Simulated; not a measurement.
# PrTe, PBE: a self-consistent calculation at fixed positions

Program: an electronic-structure code (development build), plane waves with its own PAW datasets. The cell is a known structure type with other elements put in, then strained and with its atoms displaced. It was generated, and needn't be a real material.

## Input

Lengths are in Å, energies in eV and positions fractional. Keys for the starting density, mixing and convergence are left out.

```yaml
crystal:
  lattice:
    - [-0.000753, 3.141836, 3.127015]
    - [3.134601, 0.01514, 3.111122]
    - [3.149522, 3.140864, 0.000219]
  atoms:
    - { symbol: Pr, position: [0.998111, 0.972133, 0.060475] }
    - { symbol: Te, position: [0.473745, 0.483022, 0.526386] }
kpoints:
  mp_grid: { grid: [5, 5, 5], shift: [0.0, 0.5, 0.0] }
magnetization:
  spin_polarized: false
scf:
  occupations: { method: fermi_dirac }
  lower_state_search: "off"
hamiltonian:
  pseudopotentials: { kind: paw }
  xc: pbe
basis:
  ecutwfc: 420
```

## Result

- Free energy: -13916.8207 eV per cell, -6958.4103 eV per atom (its zero depends on the PAW datasets)
- Energy extrapolated to zero smearing: -13916.5838 eV per cell
- Valence electrons: 29
- k-points at the start of the run: 63
- Spin: not polarised

Electrons near each atom are the smooth valence density's integral over a sphere (radii in Å: Pr 1.40, Te 1.40). The spheres may overlap, only waves up to 11 Å⁻¹ are summed, and the values aren't ionic charges.

| Atom | Electrons |
|---|---|
| Pr 1 | 10.47 |
| Te 2 | 14.30 |

Long-wave Fourier components of the smooth valence density, as its integral over the cell times exp(-iG·r), in electrons:

| h k l | d, Å | Re | Im |
|---|---|---|---|
| 1 0 0 | 3.623 | -3.70 | -1.72 |
| 1 1 1 | 3.622 | -3.92 | -2.53 |
| 0 0 1 | 3.621 | -4.21 | -0.83 |
| 0 1 0 | 3.599 | -3.90 | 0.07 |
| 0 1 1 | 3.142 | 15.6 | -1.79 |
| 1 0 1 | 3.134 | 15.3 | -2.15 |
| 1 1 0 | 3.119 | 15.1 | 3.70 |
| 1 1 2 | 2.224 | 9.59 | -2.18 |
| 1 0 -1 | 2.219 | 9.47 | 3.46 |
| 2 1 1 | 2.216 | 9.76 | 1.24 |
| 1 -1 0 | 2.214 | 9.99 | -0.13 |
| 1 2 1 | 2.208 | 9.86 | 1.38 |
| 0 1 -1 | 2.205 | 9.24 | 3.51 |
| 0 1 2 | 1.897 | -3.63 | 0.06 |

This state isn't known to be the ground state.
